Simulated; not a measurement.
# Re2Pb2H2B8, r2SCAN: a self-consistent calculation at fixed positions

Program: an electronic-structure code (development build), plane waves with its own PAW datasets. The cell is a known structure type with other elements put in, at an estimated volume. It was generated, and needn't be a real material.

## Input

Lengths are in Å, energies in eV and positions fractional. Keys for the starting density, mixing and convergence are left out.

```yaml
crystal:
  lattice:
    - [5.23095238, 0.0, 0.0]
    - [0.0, 8.69268317, 0.0]
    - [0.0, 0.0, 4.11256062]
  atoms:
    - { symbol: Re, position: [0.0, 0.13176, 0.24821] }
    - { symbol: Re, position: [0.5, 0.86824, 0.74821] }
    - { symbol: Pb, position: [0.5, 0.32266, 0.7156] }
    - { symbol: Pb, position: [0.0, 0.67734, 0.2156] }
    - { symbol: H, position: [0.5, 0.5359, 0.1625] }
    - { symbol: H, position: [0.0, 0.4641, 0.6625] }
    - { symbol: B, position: [0.0, 0.9567, 0.143] }
    - { symbol: B, position: [0.5, 0.0433, 0.643] }
    - { symbol: B, position: [0.2526, 0.2225, 0.139] }
    - { symbol: B, position: [0.2474, 0.7775, 0.639] }
    - { symbol: B, position: [0.7474, 0.2225, 0.139] }
    - { symbol: B, position: [0.7526, 0.7775, 0.639] }
    - { symbol: B, position: [0.0, 0.133, 0.622] }
    - { symbol: B, position: [0.5, 0.867, 0.122] }
kpoints:
  mp_grid: { grid: [4, 2, 5], shift: [0.0, 0.0, 0.0] }
magnetization:
  spin_polarized: false
scf:
  occupations: { method: fermi_dirac, width: 0.0495 }
  lower_state_search: "off"
hamiltonian:
  pseudopotentials: { kind: paw }
  xc: r2scan
basis:
  ecutwfc: 500
```

## Result

- Free energy: -46837.4739 eV per cell, -3345.5338 eV per atom (its zero depends on the PAW datasets)
- Energy extrapolated to zero smearing: -46837.4592 eV per cell
- Valence electrons: 84
- k-points at the start of the run: 18
- Spin: not polarised

Electrons near each atom are the smooth valence density's integral over a sphere (radii in Å: Re 1.40, Pb 1.40, H 0.66, B 1.15). The spheres may overlap, only waves up to 11 Å⁻¹ are summed, and the values aren't ionic charges.

| Atom | Electrons |
|---|---|
| Re 1 | 16.59 |
| Re 2 | 16.59 |
| Pb 3 | 12.10 |
| Pb 4 | 12.10 |
| H 5 | 0.51 |
| H 6 | 0.51 |
| B 7 | 3.81 |
| B 8 | 3.81 |
| B 9 | 3.75 |
| B 10 | 3.75 |
| B 11 | 3.75 |
| B 12 | 3.75 |
| B 13 | 4.01 |
| B 14 | 4.01 |

Long-wave Fourier components of the smooth valence density, as its integral over the cell times exp(-iG·r), in electrons:

| h k l | d, Å | Re | Im |
|---|---|---|---|
| 0 1 0 | 8.693 | 16.3 | 0.00 |
| 1 1 0 | 4.482 | 0.00 | -0.81 |
| 1 -1 0 | 4.482 | 0.00 | 0.81 |
| 0 2 0 | 4.346 | -17.1 | 0.00 |
| 0 1 1 | 3.717 | -1.82 | 1.56 |
| 0 1 -1 | 3.717 | 1.82 | 1.56 |
| 1 2 0 | 3.343 | 0.00 | -32.7 |
| 1 -2 0 | 3.343 | 0.00 | 32.7 |
| 1 0 1 | 3.233 | 2.44 | -33.1 |
| 1 0 -1 | 3.233 | 2.44 | 33.1 |
| 1 1 1 | 3.030 | -0.41 | -7.22 |
| 1 1 -1 | 3.030 | -0.41 | 7.22 |
| 1 -1 1 | 3.030 | -0.41 | -7.22 |
| 1 -1 -1 | 3.030 | -0.41 | 7.22 |

This state isn't known to be the ground state.
